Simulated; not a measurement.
# BFeO3, a composed functional: a self-consistent calculation at fixed positions

Program: an electronic-structure code (development build), plane waves with its own PAW datasets. The cell is a known structure type with other elements put in, at an estimated volume. It was generated, and needn't be a real material.

## Input

Lengths are in Å, energies in eV and positions fractional. Keys for the starting density, mixing and convergence are left out.

```yaml
crystal:
  lattice:
    - [3.27247894, 0.0, 0.0]
    - [0.0, 3.27247894, 0.0]
    - [0.0, 0.0, 3.28736994]
  atoms:
    - { symbol: B, position: [0.0, 0.0, 0.0], spin: 0.0 }
    - { symbol: Fe, position: [0.5, 0.5, 0.5], spin: 4.0 }
    - { symbol: O, position: [0.5, 0.5, 0.0], spin: 0.0 }
    - { symbol: O, position: [0.5, 0.0, 0.5], spin: 0.0 }
    - { symbol: O, position: [0.0, 0.5, 0.5], spin: 0.0 }
kpoints:
  mp_grid: { grid: [6, 6, 6], shift: [0, 0, 0] }
magnetization:
  spin_polarized: true
scf:
  occupations: { method: fermi_dirac, width: 0.0286 }
hamiltonian:
  pseudopotentials: { kind: paw }
  xc: { exchange: pbesol, correlation: pbesol, exx: { coeff: 0.056 } }
basis:
  ecutwfc: 420
```

## Result

- Free energy: -6275.6800 eV per cell, -1255.1360 eV per atom (its zero depends on the PAW datasets)
- Energy extrapolated to zero smearing: -6275.6797 eV per cell
- Valence electrons: 37
- k-points at the start of the run: 40
- Spin: collinear
- Total spin moment of the cell: about 1.6 μB

Electrons near each atom are the smooth valence density's integral over a sphere (radii in Å: B 1.15, Fe 1.40, O 0.95). The spheres may overlap, only waves up to 11 Å⁻¹ are summed, and the values aren't ionic charges. The spin moments are the program's own, from other spheres that don't overlap.

| Atom | Electrons | Spin moment, μB |
|---|---|---|
| B 1 | 1.99 | -0.04 |
| Fe 2 | 21.50 | 1.17 |
| O 3 | 5.97 | 0.07 |
| O 4 | 5.99 | 0.08 |
| O 5 | 5.99 | 0.08 |

Long-wave Fourier components of the smooth valence density, as the integral over the cell of the density times exp(-iG·r), in electrons:

| h k l | d, Å | Re | Im |
|---|---|---|---|
| 0 0 1 | 3.287 | -15.2 | 0.00 |
| 0 1 0 | 3.272 | -15.1 | 0.00 |
| 1 0 0 | 3.272 | -15.1 | 0.00 |
| 0 1 1 | 2.319 | 6.44 | 0.00 |
| 0 1 -1 | 2.319 | 6.44 | 0.00 |
| 1 0 1 | 2.319 | 6.44 | 0.00 |
| 1 0 -1 | 2.319 | 6.44 | 0.00 |
| 1 1 0 | 2.314 | 6.42 | 0.00 |
| 1 -1 0 | 2.314 | 6.42 | 0.00 |
| 1 1 1 | 1.892 | 0.81 | 0.00 |
| 1 1 -1 | 1.892 | 0.81 | 0.00 |
| 1 -1 1 | 1.892 | 0.81 | 0.00 |
| 1 -1 -1 | 1.892 | 0.81 | 0.00 |
| 0 0 2 | 1.644 | 13.4 | 0.00 |

This state isn't known to be the ground state. A hybrid can settle in a wrong state on a partly filled d or f shell, so these values are doubtful.
